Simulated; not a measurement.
# Ag2Gd2, PBE +U: a self-consistent calculation at fixed positions

Program: an electronic-structure code (development build), plane waves with its own PAW datasets. The cell matches entry 1509358 of the Crystallography Open Database, at 0.991 times its volume per atom.

## Input

Lengths are in Å, energies in eV and positions fractional. Keys for the starting density, mixing and convergence are left out.

```yaml
crystal:
  lattice:
    - [3.64938686, 0.0, 0.0]
    - [0.0, 7.29877372, 0.0]
    - [0.0, 0.0, 3.64938686]
  atoms:
    - { symbol: Ag, position: [0.0, 0.0, 0.0] }
    - { symbol: Ag, position: [0.0, 0.5, 0.0] }
    - { symbol: Gd, position: [0.5, 0.25, 0.5], spin: 7.0 }
    - { symbol: Gd, position: [0.5, 0.75, 0.5], spin: -7.0 }
kpoints:
  mp_grid: { grid: [5, 3, 5], shift: [0.0, 0.5, 0.0] }
magnetization:
  spin_polarized: true
scf:
  occupations: { method: cold, width: 0.0109 }
hamiltonian:
  pseudopotentials: { kind: paw }
  xc: pbe
  hubbard:
    projectors: all-electron-ortho-atomic
    sites: [{ species: Gd, l: f, u_eff: 2.95 }]
basis:
  ecutwfc: 420
```

## Result

- Free energy: -33846.5756 eV per cell, -8461.6439 eV per atom (its zero depends on the PAW datasets)
- Energy extrapolated to zero smearing: -33846.5756 eV per cell
- Valence electrons: 74
- k-points at the start of the run: 12
- Spin: collinear
- Total spin moment of the cell: about 0.0 μB

Electrons near each atom are the smooth valence density's integral over a sphere (radii in Å: Ag 1.40, Gd 1.40). The spheres may overlap, only waves up to 11 Å⁻¹ are summed, and the values aren't ionic charges. The spin moments are the program's own, from other spheres that don't overlap.

| Atom | Electrons | Spin moment, μB |
|---|---|---|
| Ag 1 | 18.12 | 0.00 |
| Ag 2 | 18.12 | 0.00 |
| Gd 3 | 15.66 | 7.14 |
| Gd 4 | 15.66 | -7.14 |

Long-wave Fourier components of the smooth valence density, as its integral over the cell times exp(-iG·r), in electrons:

| h k l | d, Å | Re | Im |
|---|---|---|---|
| 0 0 1 | 3.649 | 4.61 | 0.00 |
| 0 2 0 | 3.649 | 4.62 | 0.00 |
| 1 0 0 | 3.649 | 4.61 | 0.00 |
| 0 2 1 | 2.580 | 40.2 | 0.00 |
| 0 2 -1 | 2.580 | 40.2 | 0.00 |
| 1 0 1 | 2.580 | 40.1 | 0.00 |
| 1 0 -1 | 2.580 | 40.1 | 0.00 |
| 1 2 0 | 2.580 | 40.2 | 0.00 |
| 1 -2 0 | 2.580 | 40.2 | 0.00 |
| 1 2 1 | 2.107 | 3.49 | 0.00 |
| 1 2 -1 | 2.107 | 3.49 | 0.00 |
| 1 -2 1 | 2.107 | 3.49 | 0.00 |
| 1 -2 -1 | 2.107 | 3.49 | 0.00 |
| 0 0 2 | 1.825 | 25.6 | 0.00 |

This state isn't known to be the ground state.
